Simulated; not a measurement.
# Ca2IP, PBE: a self-consistent calculation at fixed positions

Program: an electronic-structure code (development build), plane waves with its own PAW datasets. The cell matches entry 1538036 of the Crystallography Open Database, at 0.985 times its volume per atom.

## Input

Lengths are in Å, energies in eV and positions fractional. Keys for the starting density, mixing and convergence are left out.

```yaml
crystal:
  lattice:
    - [4.288523, 0.0, 0.0]
    - [-2.144262, 3.71397, 0.0]
    - [-2.144262, 1.23799, 7.359812]
  atoms:
    - { symbol: Ca, position: [0.2297, 0.7703, 0.6891] }
    - { symbol: Ca, position: [0.7703, 0.2297, 0.3109] }
    - { symbol: I, position: [0.0, 0.0, 0.0] }
    - { symbol: P, position: [0.5, 0.5, 0.5] }
kpoints:
  mp_grid: { grid: [5, 5, 3], shift: [0.0, 0.0, 0.5] }
magnetization:
  spin_polarized: false
scf:
  occupations: { method: fermi_dirac }
  lower_state_search: "off"
hamiltonian:
  pseudopotentials: { kind: paw }
  xc: pbe
basis:
  ecutwfc: 420
```

## Result

- Free energy: -11908.0146 eV per cell, -2977.0036 eV per atom (its zero depends on the PAW datasets)
- Energy extrapolated to zero smearing: -11908.0146 eV per cell
- Valence electrons: 42
- k-points at the start of the run: 24
- Spin: not polarised

Electrons near each atom are the smooth valence density's integral over a sphere (radii in Å: Ca 1.40, I 1.40, P 1.39). The spheres may overlap, only waves up to 11 Å⁻¹ are summed, and the values aren't ionic charges.

| Atom | Electrons |
|---|---|
| Ca 1 | 8.45 |
| Ca 2 | 8.45 |
| I 3 | 15.16 |
| P 4 | 4.56 |

Long-wave Fourier components of the smooth valence density, as its integral over the cell times exp(-iG·r), in electrons:

| h k l | d, Å | Re | Im |
|---|---|---|---|
| 0 0 1 | 7.360 | 4.35 | 0.00 |
| 0 0 2 | 3.680 | 5.24 | 0.00 |
| 1 -1 -1 | 3.663 | 10.7 | 0.00 |
| 0 1 0 | 3.663 | 10.7 | 0.00 |
| 1 0 0 | 3.663 | 10.7 | 0.00 |
| 0 1 1 | 3.520 | 1.83 | 0.00 |
| 1 -1 0 | 3.520 | 1.84 | 0.00 |
| 1 0 -1 | 3.520 | 1.83 | 0.00 |
| 0 1 -1 | 3.081 | 22.3 | 0.00 |
| 1 -1 -2 | 3.081 | 22.3 | 0.00 |
| 1 0 1 | 3.081 | 22.3 | 0.00 |
| 0 1 2 | 2.842 | 14.5 | 0.00 |
| 1 0 -2 | 2.842 | 14.5 | 0.00 |
| 1 -1 1 | 2.842 | 14.5 | 0.00 |

This state isn't known to be the ground state.
